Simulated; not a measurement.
# Si2Ag2, HSE06 with spin-orbit coupling: a self-consistent calculation at fixed positions

Program: an electronic-structure code (development build), plane waves with its own PAW datasets. The cell is a crystal's, with a point defect. It was generated, and needn't be a real material.

## Input

Lengths are in Å, energies in eV and positions fractional. Keys for the starting density, mixing and convergence are left out.

```yaml
crystal:
  lattice:
    - [0.008, 4.136497, -0.036297]
    - [4.204743, 0.008, 0.040973]
    - [2.053183, 2.119368, -5.381837]
  atoms:
    - { symbol: Si, position: [0.397918, 0.388215, 0.182473] }
    - { symbol: Si, position: [0.624213, 0.628429, 0.788064] }
    - { symbol: Ag, position: [0.754485, 0.262584, 0.506965] }
    - { symbol: Ag, position: [0.270832, 0.729921, 0.507784] }
kpoints:
  mp_grid: { grid: [3, 3, 2], shift: [0, 0, 0] }
magnetization:
  noncollinear: true
  spin_orbit: true
scf:
  occupations: { method: gaussian, width: 0.0328 }
hamiltonian:
  pseudopotentials: { kind: paw_fr }
  xc: hse06
basis:
  ecutwfc: 420
```

## Result

The hybrid ran on the mesh above. Its free energy and density were then corrected to a 5×5×4 mesh, by adding the change that a PBE run showed between the two meshes.

- Free energy: -16455.5847 eV per cell, -4113.8962 eV per atom (its zero depends on the PAW datasets)
- Valence electrons: 46
- k-points at the start of the run: 10
- Spin: spinor wavefunctions, with every site's spin moment under 0.01 μB

Electrons near each atom are the smooth valence density's integral over a sphere (radii in Å: Si 1.40, Ag 1.40). The spheres may overlap, only waves up to 11 Å⁻¹ are summed, and the values aren't ionic charges.

| Atom | Electrons |
|---|---|
| Si 1 | 3.23 |
| Si 2 | 3.41 |
| Ag 3 | 18.14 |
| Ag 4 | 18.14 |

Long-wave Fourier components of the smooth valence density, as its integral over the cell times exp(-iG·r), in electrons:

| h k l | d, Å | Re | Im |
|---|---|---|---|
| 0 0 1 | 5.383 | -31.2 | 1.72 |
| 0 1 0 | 3.942 | -5.71 | 0.08 |
| 0 1 1 | 3.890 | -0.23 | -0.20 |
| 1 0 1 | 3.884 | -1.52 | -0.28 |
| 1 0 0 | 3.838 | -4.12 | 0.32 |
| 1 1 1 | 2.954 | -22.8 | 2.50 |
| 1 -1 0 | 2.942 | -22.5 | 2.50 |
| 0 1 -1 | 2.756 | 3.03 | 0.12 |
| 1 0 2 | 2.734 | -1.07 | 0.24 |
| 0 1 2 | 2.703 | -2.06 | 0.16 |
| 0 0 2 | 2.691 | 22.1 | -2.31 |
| 1 0 -1 | 2.687 | 1.56 | -0.07 |
| 1 -1 1 | 2.611 | 22.4 | -3.29 |
| 1 1 0 | 2.591 | 22.5 | -1.28 |

This state isn't known to be the ground state.
